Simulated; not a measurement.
# Br, RPBE: a self-consistent calculation at fixed positions

Program: an electronic-structure code (development build), plane waves with its own PAW datasets. The system is an isolated atom, molecule or cluster in a periodic box.

## Input

Lengths are in Å, energies in eV and positions fractional. Keys for the starting density, mixing and convergence are left out.

```yaml
crystal:
  lattice:
    - [8.771649, 0.0, 0.0]
    - [0.0, 9.709451, 0.0]
    - [0.0, 0.0, 9.507565]
  atoms:
    - { symbol: Br, position: [0.22623, 0.004409, 0.233145] }
kpoints:
  mp_grid: { grid: [1, 1, 1], shift: [0.0, 0.0, 0.0] }
magnetization:
  spin_polarized: false
scf:
  occupations: { method: fermi_dirac }
  lower_state_search: "off"
hamiltonian:
  pseudopotentials: { kind: paw }
  xc: rpbe
basis:
  ecutwfc: 420
```

## Result

- Free energy: -2788.3386 eV per cell, -2788.3386 eV per atom (its zero depends on the PAW datasets)
- Energy extrapolated to zero smearing: -2788.2034 eV per cell
- Valence electrons: 7
- k-points at the start of the run: 1
- Spin: not polarised

Electrons near each atom are the smooth valence density's integral over a sphere (radii in Å: Br 1.40). The spheres may overlap, only waves up to 11 Å⁻¹ are summed, and the values aren't ionic charges.

| Atom | Electrons |
|---|---|
| Br 1 | 5.71 |

Long-wave Fourier components of the smooth valence density, as its integral over the cell times exp(-iG·r), in electrons:

| h k l | d, Å | Re | Im |
|---|---|---|---|
| 0 1 0 | 9.710 | 6.39 | -0.18 |
| 0 0 1 | 9.508 | 0.67 | -6.33 |
| 1 0 0 | 8.772 | 0.93 | -6.20 |
| 0 1 1 | 6.793 | 0.46 | -5.80 |
| 0 1 -1 | 6.793 | 0.78 | 5.77 |
| 1 1 0 | 6.509 | 0.69 | -5.69 |
| 1 -1 0 | 6.509 | 1.01 | -5.64 |
| 1 0 1 | 6.447 | -5.52 | -1.44 |
| 1 0 -1 | 6.447 | 5.70 | 0.25 |
| 1 1 1 | 5.371 | -5.08 | -1.18 |
| 1 1 -1 | 5.371 | 5.22 | 0.08 |
| 1 -1 1 | 5.371 | -5.01 | -1.46 |
| 1 -1 -1 | 5.371 | 5.21 | 0.37 |
| 0 2 0 | 4.855 | 4.88 | -0.27 |

This state isn't known to be the ground state.
